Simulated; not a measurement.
# Cr2O2Br2, HSE06: a self-consistent calculation at fixed positions

Program: an electronic-structure code (development build), plane waves with its own PAW datasets. The cell is strained, with displaced atoms. It was generated, and needn't be a real material.

## Input

Lengths are in Å, energies in eV and positions fractional. Keys for the starting density, mixing and convergence are left out.

```yaml
crystal:
  lattice:
    - [3.901486, 0.011821, -0.025572]
    - [0.00989, 3.300486, 0.010292]
    - [-0.05534, 0.026622, 8.353428]
  atoms:
    - { symbol: Cr, position: [0.215415, 0.261325, 0.107289], spin: 3.0 }
    - { symbol: Cr, position: [0.773195, 0.742277, 0.905976], spin: -3.0 }
    - { symbol: O, position: [0.279088, 0.743308, 0.985253] }
    - { symbol: O, position: [0.759621, 0.286705, 0.020055] }
    - { symbol: Br, position: [0.241963, 0.798824, 0.305669] }
    - { symbol: Br, position: [0.70585, 0.314167, 0.681612] }
kpoints:
  mp_grid: { grid: [5, 5, 2], shift: [0, 0, 0] }
magnetization:
  spin_polarized: true
scf:
  occupations: { method: fermi_dirac }
hamiltonian:
  pseudopotentials: { kind: paw }
  xc: hse06
basis:
  ecutwfc: 420
```

## Result

- Free energy: -13461.6053 eV per cell, -2243.6009 eV per atom (its zero depends on the PAW datasets)
- Energy extrapolated to zero smearing: -13461.6053 eV per cell
- Valence electrons: 54
- k-points at the start of the run: 26
- Spin: collinear
- Total spin moment of the cell: about 0.0 μB

Electrons near each atom are the smooth valence density's integral over a sphere (radii in Å: Cr 1.40, O 0.95, Br 1.40). The spheres may overlap, only waves up to 11 Å⁻¹ are summed, and the values aren't ionic charges. The spin moments are the program's own, from other spheres that don't overlap.

| Atom | Electrons | Spin moment, μB |
|---|---|---|
| Cr 1 | 14.02 | 2.36 |
| Cr 2 | 13.97 | -2.25 |
| O 3 | 5.81 | 0.01 |
| O 4 | 5.87 | -0.01 |
| Br 5 | 6.31 | -0.01 |
| Br 6 | 6.19 | 0.01 |

Long-wave Fourier components of the smooth valence density, as its integral over the cell times exp(-iG·r), in electrons:

| h k l | d, Å | Re | Im |
|---|---|---|---|
| 0 0 1 | 8.353 | 27.8 | -1.21 |
| 0 0 2 | 4.176 | 10.4 | -1.46 |
| 1 0 0 | 3.901 | 2.34 | 0.04 |
| 1 0 -1 | 3.553 | 20.2 | 2.21 |
| 1 0 1 | 3.517 | -14.7 | -1.37 |
| 0 1 0 | 3.300 | -2.80 | 0.26 |
| 0 1 1 | 3.076 | -8.79 | -0.94 |
| 0 1 -1 | 3.063 | 4.86 | 2.45 |
| 1 0 -2 | 2.870 | 12.3 | 2.13 |
| 1 0 2 | 2.832 | -10.6 | 1.46 |
| 0 0 3 | 2.784 | 6.98 | 0.83 |
| 0 1 2 | 2.598 | -21.7 | 2.64 |
| 0 1 -2 | 2.582 | 18.9 | -0.18 |
| 1 1 0 | 2.527 | -4.80 | -2.94 |

This state isn't known to be the ground state. A hybrid can settle in a wrong state on a partly filled d or f shell, so these values are doubtful.
